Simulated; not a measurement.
# Co2Cl2O2, PBE +U: a self-consistent calculation at fixed positions

Program: an electronic-structure code (development build), plane waves with its own PAW datasets. The cell is a known structure type with other elements put in, at an estimated volume. It was generated, and needn't be a real material.

## Input

Lengths are in Å, energies in eV and positions fractional. Keys for the starting density, mixing and convergence are left out.

```yaml
crystal:
  lattice:
    - [3.78247227, 0.0, 0.0]
    - [0.0, 7.71624237, 0.0]
    - [0.0, 0.0, 3.32857572]
  atoms:
    - { symbol: Co, position: [0.0, 0.097, 0.5] }
    - { symbol: Co, position: [0.5, 0.903, 0.0] }
    - { symbol: Cl, position: [0.0, 0.305, 0.0] }
    - { symbol: Cl, position: [0.5, 0.695, 0.5] }
    - { symbol: O, position: [0.0, 0.917, 0.0] }
    - { symbol: O, position: [0.5, 0.083, 0.5] }
kpoints:
  mp_grid: { grid: [5, 3, 5], shift: [0.5, 0.5, 0.5] }
magnetization:
  spin_polarized: true
scf:
  occupations: { method: methfessel_paxton, width: 0.0741 }
hamiltonian:
  pseudopotentials: { kind: paw }
  xc: pbe
  hubbard:
    projectors: all-electron-ortho-atomic
    sites: [{ species: Co, l: d, u_eff: 4.76 }]
    double_counting: amf
basis:
  ecutwfc: 420
```

## Result

- Free energy: -13549.6281 eV per cell, -2258.2713 eV per atom (its zero depends on the PAW datasets)
- Energy extrapolated to zero smearing: -13549.6281 eV per cell
- Valence electrons: 60
- k-points at the start of the run: 38 (the crystal's symmetry wasn't imposed)
- Spin: collinear, with every site's spin moment under 0.01 μB

Electrons near each atom are the smooth valence density's integral over a sphere (radii in Å: Co 1.39, Cl 1.28, O 0.95). The spheres may overlap, only waves up to 11 Å⁻¹ are summed, and the values aren't ionic charges.

| Atom | Electrons |
|---|---|
| Co 1 | 16.87 |
| Co 2 | 16.87 |
| Cl 3 | 6.21 |
| Cl 4 | 6.21 |
| O 5 | 5.67 |
| O 6 | 5.67 |

Long-wave Fourier components of the smooth valence density, as its integral over the cell times exp(-iG·r), in electrons:

| h k l | d, Å | Re | Im |
|---|---|---|---|
| 0 1 0 | 7.716 | 31.8 | 0.00 |
| 0 2 0 | 3.858 | 7.31 | 0.00 |
| 1 1 0 | 3.396 | 0.00 | -17.8 |
| 1 -1 0 | 3.396 | 0.00 | 17.8 |
| 0 1 1 | 3.056 | 0.00 | 11.9 |
| 0 1 -1 | 3.056 | 0.00 | 11.9 |
| 1 2 0 | 2.701 | 0.00 | -11.2 |
| 1 -2 0 | 2.701 | 0.00 | 11.2 |
| 0 3 0 | 2.572 | -1.16 | 0.00 |
| 0 2 1 | 2.520 | 0.00 | 31.0 |
| 0 2 -1 | 2.520 | 0.00 | 31.0 |
| 1 0 1 | 2.499 | -9.52 | 0.00 |
| 1 0 -1 | 2.499 | -9.52 | 0.00 |
| 1 1 1 | 2.377 | -12.8 | 0.00 |

This state isn't known to be the ground state.
